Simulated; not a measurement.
# Sn4O12Ba4, LDA +U: a self-consistent calculation at fixed positions

Program: an electronic-structure code (development build), plane waves with its own PAW datasets. The cell is a crystal's, with a point defect. It was generated, and needn't be a real material.

## Input

Lengths are in Å, energies in eV and positions fractional. Keys for the starting density, mixing and convergence are left out.

```yaml
crystal:
  lattice:
    - [4.17556873, 4.17556873, 0.0]
    - [-4.17556873, 4.17556873, 0.0]
    - [0.0, 0.0, 8.35113745]
  atoms:
    - { symbol: Sn, position: [0.0, 0.0, 0.0] }
    - { symbol: Sn, position: [0.0, 0.0, 0.5] }
    - { symbol: Sn, position: [0.5, 0.5, 0.016104471] }
    - { symbol: Sn, position: [0.5, 0.5, 0.483895529] }
    - { symbol: O, position: [0.25, 0.75, 0.0] }
    - { symbol: O, position: [0.25, 0.75, 0.5] }
    - { symbol: O, position: [0.75, 0.25, 0.0] }
    - { symbol: O, position: [0.75, 0.25, 0.5] }
    - { symbol: O, position: [0.25, 0.25, 0.0] }
    - { symbol: O, position: [0.25, 0.25, 0.5] }
    - { symbol: O, position: [0.75, 0.75, 0.0] }
    - { symbol: O, position: [0.75, 0.75, 0.5] }
    - { symbol: O, position: [0.0, 0.0, 0.25] }
    - { symbol: O, position: [0.0, 0.0, 0.75] }
    - { symbol: O, position: [0.5, 0.5, 0.25] }
    - { symbol: O, position: [0.5, 0.5, 0.75], spin: 1.0 }
    - { symbol: Ba, position: [0.5, 0.0, 0.25] }
    - { symbol: Ba, position: [0.5, 0.0, 0.75] }
    - { symbol: Ba, position: [0.0, 0.5, 0.25] }
    - { symbol: Ba, position: [0.0, 0.5, 0.75] }
kpoints:
  mp_grid: { grid: [3, 3, 2], shift: [0.5, 0.5, 0.0] }
magnetization:
  spin_polarized: true
scf:
  occupations: { method: fermi_dirac, width: 0.0351 }
hamiltonian:
  pseudopotentials: { kind: paw }
  xc: lda
  hubbard:
    projectors: all-electron-ortho-atomic
    sites: [{ species: O, l: p, u_eff: 7.22 }]
basis:
  ecutwfc: 420
total_charge: 1
```

## Result

- Free energy: -53296.7827 eV per cell, -2664.8391 eV per atom (its zero depends on the PAW datasets)
- Energy extrapolated to zero smearing: -53296.7827 eV per cell
- Valence electrons: 167
- k-points at the start of the run: 10 (the crystal's symmetry wasn't imposed)
- Spin: collinear
- Total spin moment of the cell: about 1.0 μB

Electrons near each atom are the smooth valence density's integral over a sphere (radii in Å: Sn 1.40, O 0.95, Ba 1.40). The spheres may overlap, only waves up to 11 Å⁻¹ are summed, and the values aren't ionic charges. The spin moments are the program's own, from other spheres that don't overlap.

| Atom | Electrons | Spin moment, μB |
|---|---|---|
| Sn 1 | 12.48 | 0.00 |
| Sn 2 | 12.48 | 0.00 |
| Sn 3 | 12.56 | 0.00 |
| Sn 4 | 12.56 | 0.00 |
| O 5 | 5.73 | 0.00 |
| O 6 | 5.73 | 0.00 |
| O 7 | 5.73 | 0.00 |
| O 8 | 5.73 | 0.00 |
| O 9 | 5.73 | 0.01 |
| O 10 | 5.73 | 0.01 |
| O 11 | 5.73 | 0.01 |
| O 12 | 5.73 | 0.01 |
| O 13 | 5.73 | 0.00 |
| O 14 | 5.74 | 0.00 |
| O 15 | 5.85 | 0.00 |
| O 16 | 5.45 | 0.85 |
| Ba 17 | 7.31 | 0.00 |
| Ba 18 | 7.30 | 0.01 |
| Ba 19 | 7.31 | 0.00 |
| Ba 20 | 7.30 | 0.01 |

Long-wave Fourier components of the smooth valence density, as its integral over the cell times exp(-iG·r), in electrons:

| h k l | d, Å | Re | Im |
|---|---|---|---|
| 0 0 1 | 8.351 | 0.00 | -2.72 |
| 0 1 0 | 5.905 | 0.30 | 0.00 |
| 1 0 0 | 5.905 | 0.30 | 0.00 |
| 0 1 1 | 4.822 | 0.00 | 2.41 |
| 0 1 -1 | 4.822 | 0.00 | -2.41 |
| 1 0 1 | 4.822 | 0.00 | 2.41 |
| 1 0 -1 | 4.822 | 0.00 | -2.41 |
| 1 1 0 | 4.176 | 39.1 | 0.00 |
| 1 -1 0 | 4.176 | 38.9 | 0.00 |
| 0 0 2 | 4.176 | 39.3 | 0.00 |
| 1 1 1 | 3.735 | 0.00 | -2.05 |
| 1 1 -1 | 3.735 | 0.00 | 2.05 |
| 1 -1 1 | 3.735 | 0.00 | -2.19 |
| 1 -1 -1 | 3.735 | 0.00 | 2.19 |

This state isn't known to be the ground state.
